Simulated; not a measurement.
# B5Os3Eu2, PBEsol: a self-consistent calculation at fixed positions

Program: an electronic-structure code (development build), plane waves with its own PAW datasets. The cell is a known structure type with other elements put in, then strained and with its atoms displaced. It was generated, and needn't be a real material.

## Input

Lengths are in Å, energies in eV and positions fractional. Keys for the starting density, mixing and convergence are left out.

```yaml
crystal:
  lattice:
    - [-0.041189, 4.375964, 0.017218]
    - [0.622348, -2.171772, 5.296199]
    - [6.986206, -2.255335, -0.002721]
  atoms:
    - { symbol: B, position: [0.367443, 0.986697, 0.290475] }
    - { symbol: B, position: [0.114318, 0.013107, 0.702966] }
    - { symbol: B, position: [0.497533, 0.007595, 0.897524] }
    - { symbol: B, position: [0.590543, 0.000793, 0.104471] }
    - { symbol: B, position: [0.698564, 0.505628, 0.500184] }
    - { symbol: Os, position: [0.862401, 0.858123, 0.399245] }
    - { symbol: Os, position: [0.591667, 0.134514, 0.593517] }
    - { symbol: Os, position: [0.005663, 0.001405, 0.993583] }
    - { symbol: Eu, position: [0.06514, 0.446459, 0.247097] }
    - { symbol: Eu, position: [0.385343, 0.569401, 0.763533] }
kpoints:
  mp_grid: { grid: [5, 4, 3], shift: [0.5, 0.5, 0.0] }
magnetization:
  spin_polarized: false
scf:
  occupations: { method: fermi_dirac }
  lower_state_search: "off"
hamiltonian:
  pseudopotentials: { kind: paw }
  xc: pbesol
basis:
  ecutwfc: 420
```

## Result

- Free energy: -51833.0662 eV per cell, -5183.3066 eV per atom (its zero depends on the PAW datasets)
- Energy extrapolated to zero smearing: -51832.1667 eV per cell
- Valence electrons: 97
- k-points at the start of the run: 30
- Spin: not polarised

Electrons near each atom are the smooth valence density's integral over a sphere (radii in Å: B 1.15, Os 1.40, Eu 1.40). The spheres may overlap, only waves up to 11 Å⁻¹ are summed, and the values aren't ionic charges.

| Atom | Electrons |
|---|---|
| B 1 | 2.76 |
| B 2 | 2.77 |
| B 3 | 3.45 |
| B 4 | 3.37 |
| B 5 | 3.15 |
| Os 6 | 14.98 |
| Os 7 | 14.90 |
| Os 8 | 14.91 |
| Eu 9 | 14.69 |
| Eu 10 | 14.69 |

Long-wave Fourier components of the smooth valence density, as its integral over the cell times exp(-iG·r), in electrons:

| h k l | d, Å | Re | Im |
|---|---|---|---|
| 0 0 1 | 6.920 | -7.57 | -0.06 |
| 0 1 0 | 5.304 | 11.9 | 1.51 |
| 0 1 1 | 4.462 | 4.22 | 0.99 |
| 0 1 -1 | 3.996 | 0.89 | -0.81 |
| 1 -1 -1 | 3.938 | 8.73 | 3.11 |
| 1 0 0 | 3.919 | 7.17 | 2.22 |
| 1 0 -1 | 3.866 | 5.25 | 12.7 |
| 1 -1 0 | 3.810 | 5.10 | 11.6 |
| 0 0 2 | 3.460 | -4.24 | 2.50 |
| 1 -1 -2 | 3.133 | 14.4 | -34.5 |
| 1 0 1 | 3.085 | 13.1 | -33.2 |
| 0 1 2 | 3.061 | 14.3 | -2.06 |
| 1 0 -2 | 3.009 | 5.38 | 6.35 |
| 1 -1 1 | 2.948 | 5.86 | 7.99 |

This state isn't known to be the ground state.
